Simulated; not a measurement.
# Sm3Pd3Pb3, RPBE: a self-consistent calculation at fixed positions

Program: an electronic-structure code (development build), plane waves with its own PAW datasets. The cell is a known structure type with other elements put in, at an estimated volume. It was generated, and needn't be a real material.

## Input

Lengths are in Å, energies in eV and positions fractional. Keys for the starting density, mixing and convergence are left out.

```yaml
crystal:
  lattice:
    - [3.941481, 6.826842, 0.0]
    - [-3.941481, 6.826842, 0.0]
    - [0.0, 0.0, 3.940967]
  atoms:
    - { symbol: Sm, position: [0.6, 0.4, 0.5] }
    - { symbol: Sm, position: [0.4, 0.0, 0.5] }
    - { symbol: Sm, position: [0.0, 0.6, 0.5] }
    - { symbol: Pd, position: [0.0, 0.0, 0.5] }
    - { symbol: Pd, position: [0.3333, 0.3334, 0.0] }
    - { symbol: Pd, position: [0.6667, 0.6666, 0.0] }
    - { symbol: Pb, position: [0.26, 0.74, 0.0] }
    - { symbol: Pb, position: [0.74, 0.0, 0.0] }
    - { symbol: Pb, position: [0.0, 0.26, 0.0] }
kpoints:
  mp_grid: { grid: [3, 3, 5], shift: [0.0, 0.0, 0.0] }
magnetization:
  spin_polarized: false
scf:
  occupations: { method: fermi_dirac, width: 0.0136 }
  lower_state_search: "off"
hamiltonian:
  pseudopotentials: { kind: paw }
  xc: rpbe
basis:
  ecutwfc: 420
```

## Result

- Free energy: -81462.9876 eV per cell, -9051.4431 eV per atom (its zero depends on the PAW datasets)
- Energy extrapolated to zero smearing: -81462.9547 eV per cell
- Valence electrons: 144
- k-points at the start of the run: 12
- Spin: not polarised

Electrons near each atom are the smooth valence density's integral over a sphere (radii in Å: Sm 1.40, Pd 1.40, Pb 1.40). The spheres may overlap, only waves up to 11 Å⁻¹ are summed, and the values aren't ionic charges.

| Atom | Electrons |
|---|---|
| Sm 1 | 13.70 |
| Sm 2 | 13.70 |
| Sm 3 | 13.70 |
| Pd 4 | 17.38 |
| Pd 5 | 17.28 |
| Pd 6 | 17.28 |
| Pb 7 | 12.16 |
| Pb 8 | 12.16 |
| Pb 9 | 12.16 |

Long-wave Fourier components of the smooth valence density, as its integral over the cell times exp(-iG·r), in electrons:

| h k l | d, Å | Re | Im |
|---|---|---|---|
| 0 1 0 | 6.827 | 2.09 | 0.00 |
| 1 0 0 | 6.827 | 2.11 | 0.00 |
| 1 1 0 | 6.827 | 2.11 | 0.00 |
| 1 2 0 | 3.942 | 16.9 | -2.87 |
| 1 -1 0 | 3.942 | 16.9 | -2.87 |
| 2 1 0 | 3.942 | 16.9 | 2.87 |
| 0 0 1 | 3.941 | 10.0 | 0.00 |
| 0 2 0 | 3.413 | 7.33 | 0.00 |
| 2 0 0 | 3.413 | 7.30 | 0.00 |
| 2 2 0 | 3.413 | 7.30 | 0.00 |
| 0 1 1 | 3.413 | -12.3 | 0.00 |
| 0 1 -1 | 3.413 | -12.3 | 0.00 |
| 1 0 1 | 3.413 | -12.2 | 0.00 |
| 1 0 -1 | 3.413 | -12.2 | 0.00 |

A later search on this cell and these settings reached a state 13 meV per atom lower, so the state above isn't the ground state.
